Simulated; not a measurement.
# CsTa3F10Ca2, r2SCAN: a self-consistent calculation at fixed positions

Program: an electronic-structure code (development build), plane waves with its own PAW datasets. The cell is a known structure type with other elements put in, at an estimated volume. It was generated, and needn't be a real material.

## Input

Lengths are in Å, energies in eV and positions fractional. Keys for the starting density, mixing and convergence are left out.

```yaml
crystal:
  lattice:
    - [4.020158, 0.0, 0.0]
    - [0.0, 4.020158, 0.0]
    - [0.0, 0.0, 15.86246]
  atoms:
    - { symbol: Cs, position: [0.5, 0.5, 0.5] }
    - { symbol: Ta, position: [0.0, 0.0, 0.0] }
    - { symbol: Ta, position: [0.0, 0.0, 0.2788] }
    - { symbol: Ta, position: [0.0, 0.0, 0.7212] }
    - { symbol: F, position: [0.0, 0.5, 0.255] }
    - { symbol: F, position: [0.5, 0.0, 0.255] }
    - { symbol: F, position: [0.0, 0.5, 0.745] }
    - { symbol: F, position: [0.5, 0.0, 0.745] }
    - { symbol: F, position: [0.0, 0.0, 0.125] }
    - { symbol: F, position: [0.0, 0.0, 0.875] }
    - { symbol: F, position: [0.0, 0.0, 0.391] }
    - { symbol: F, position: [0.0, 0.0, 0.609] }
    - { symbol: Ca, position: [0.5, 0.5, 0.146] }
    - { symbol: Ca, position: [0.5, 0.5, 0.854] }
    - { symbol: F, position: [0.0, 0.5, 0.0] }
    - { symbol: F, position: [0.5, 0.0, 0.0] }
kpoints:
  mp_grid: { grid: [5, 5, 2], shift: [0.5, 0.5, 0.0] }
magnetization:
  spin_polarized: false
scf:
  occupations: { method: fermi_dirac }
  lower_state_search: "off"
hamiltonian:
  pseudopotentials: { kind: paw }
  xc: r2scan
basis:
  ecutwfc: 500
```

## Result

- Free energy: -47260.5226 eV per cell, -2953.7827 eV per atom (its zero depends on the PAW datasets)
- Energy extrapolated to zero smearing: -47260.2425 eV per cell
- Valence electrons: 138
- k-points at the start of the run: 12
- Spin: not polarised

Electrons near each atom are the smooth valence density's integral over a sphere (radii in Å: Cs 1.40, Ta 1.40, F 0.96, Ca 1.40). The spheres may overlap, only waves up to 11 Å⁻¹ are summed, and the values aren't ionic charges.

| Atom | Electrons |
|---|---|
| Cs 1 | 6.69 |
| Ta 2 | 12.02 |
| Ta 3 | 12.02 |
| Ta 4 | 12.02 |
| F 5 | 6.83 |
| F 6 | 6.83 |
| F 7 | 6.83 |
| F 8 | 6.83 |
| F 9 | 6.79 |
| F 10 | 6.79 |
| F 11 | 6.85 |
| F 12 | 6.85 |
| Ca 13 | 8.42 |
| Ca 14 | 8.42 |
| F 15 | 6.83 |
| F 16 | 6.83 |

Long-wave Fourier components of the smooth valence density, as its integral over the cell times exp(-iG·r), in electrons:

| h k l | d, Å | Re | Im |
|---|---|---|---|
| 0 0 1 | 15.863 | 23.4 | 0.00 |
| 0 0 2 | 7.931 | -18.0 | 0.00 |
| 0 0 3 | 5.287 | 12.5 | 0.00 |
| 0 1 0 | 4.020 | 31.8 | 0.00 |
| 1 0 0 | 4.020 | 31.8 | 0.00 |
| 0 0 4 | 3.966 | 27.0 | 0.00 |
| 0 1 1 | 3.897 | 0.96 | 0.00 |
| 0 1 -1 | 3.897 | 0.96 | 0.00 |
| 1 0 1 | 3.897 | 0.96 | 0.00 |
| 1 0 -1 | 3.897 | 0.96 | 0.00 |
| 0 1 2 | 3.586 | -5.05 | 0.00 |
| 0 1 -2 | 3.586 | -5.05 | 0.00 |
| 1 0 2 | 3.586 | -5.05 | 0.00 |
| 1 0 -2 | 3.586 | -5.05 | 0.00 |

This state isn't known to be the ground state.
